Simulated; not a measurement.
# GeLiAl, BLYP: a self-consistent calculation at fixed positions

Program: an electronic-structure code (development build), plane waves with its own PAW datasets. The cell is strained, with displaced atoms. It was generated, and needn't be a real material.

## Input

Lengths are in Å, energies in eV and positions fractional. Keys for the starting density, mixing and convergence are left out.

```yaml
crystal:
  lattice:
    - [-0.002376, 2.909682, 2.923637]
    - [2.938469, 0.016543, 2.904718]
    - [2.955246, 2.90754, -0.000234]
  atoms:
    - { symbol: Ge, position: [0.49859, 0.510522, 0.499046] }
    - { symbol: Li, position: [0.766915, 0.735883, 0.747136] }
    - { symbol: Al, position: [0.253246, 0.249708, 0.267058] }
kpoints:
  mp_grid: { grid: [5, 5, 5], shift: [0.0, 0.0, 0.0] }
magnetization:
  spin_polarized: false
scf:
  occupations: { method: methfessel_paxton, width: 0.019 }
  lower_state_search: "off"
hamiltonian:
  pseudopotentials: { kind: paw }
  xc: blyp
basis:
  ecutwfc: 420
```

## Result

- Free energy: -5051.6906 eV per cell, -1683.8969 eV per atom (its zero depends on the PAW datasets)
- Energy extrapolated to zero smearing: -5051.6906 eV per cell
- Valence electrons: 20
- k-points at the start of the run: 63
- Spin: not polarised

Electrons near each atom are the smooth valence density's integral over a sphere (radii in Å: Ge 1.40, Li 1.40, Al 1.40). The spheres may overlap, only waves up to 11 Å⁻¹ are summed, and the values aren't ionic charges.

| Atom | Electrons |
|---|---|
| Ge 1 | 13.35 |
| Li 2 | 3.03 |
| Al 3 | 2.25 |

Long-wave Fourier components of the smooth valence density, as the integral over the cell of the density times exp(-iG·r), in electrons:

| h k l | d, Å | Re | Im |
|---|---|---|---|
| 1 0 0 | 3.381 | -10.3 | 1.09 |
| 0 0 1 | 3.378 | -10.6 | 1.14 |
| 1 1 1 | 3.378 | -10.4 | -0.66 |
| 0 1 0 | 3.352 | -10.6 | 1.89 |
| 0 1 1 | 2.948 | 7.35 | -0.74 |
| 1 1 0 | 2.914 | 7.30 | -0.51 |
| 1 0 1 | 2.900 | 7.31 | 0.37 |
| 1 0 -1 | 2.079 | 8.91 | -0.17 |
| 1 1 2 | 2.073 | 8.88 | -0.29 |
| 1 2 1 | 2.066 | 8.78 | -0.72 |
| 2 1 1 | 2.062 | 8.81 | -0.46 |
| 1 -1 0 | 2.062 | 8.79 | 0.26 |
| 0 1 -1 | 2.049 | 8.78 | -0.43 |
| 0 1 2 | 1.778 | -6.33 | -1.20 |

This state isn't known to be the ground state.
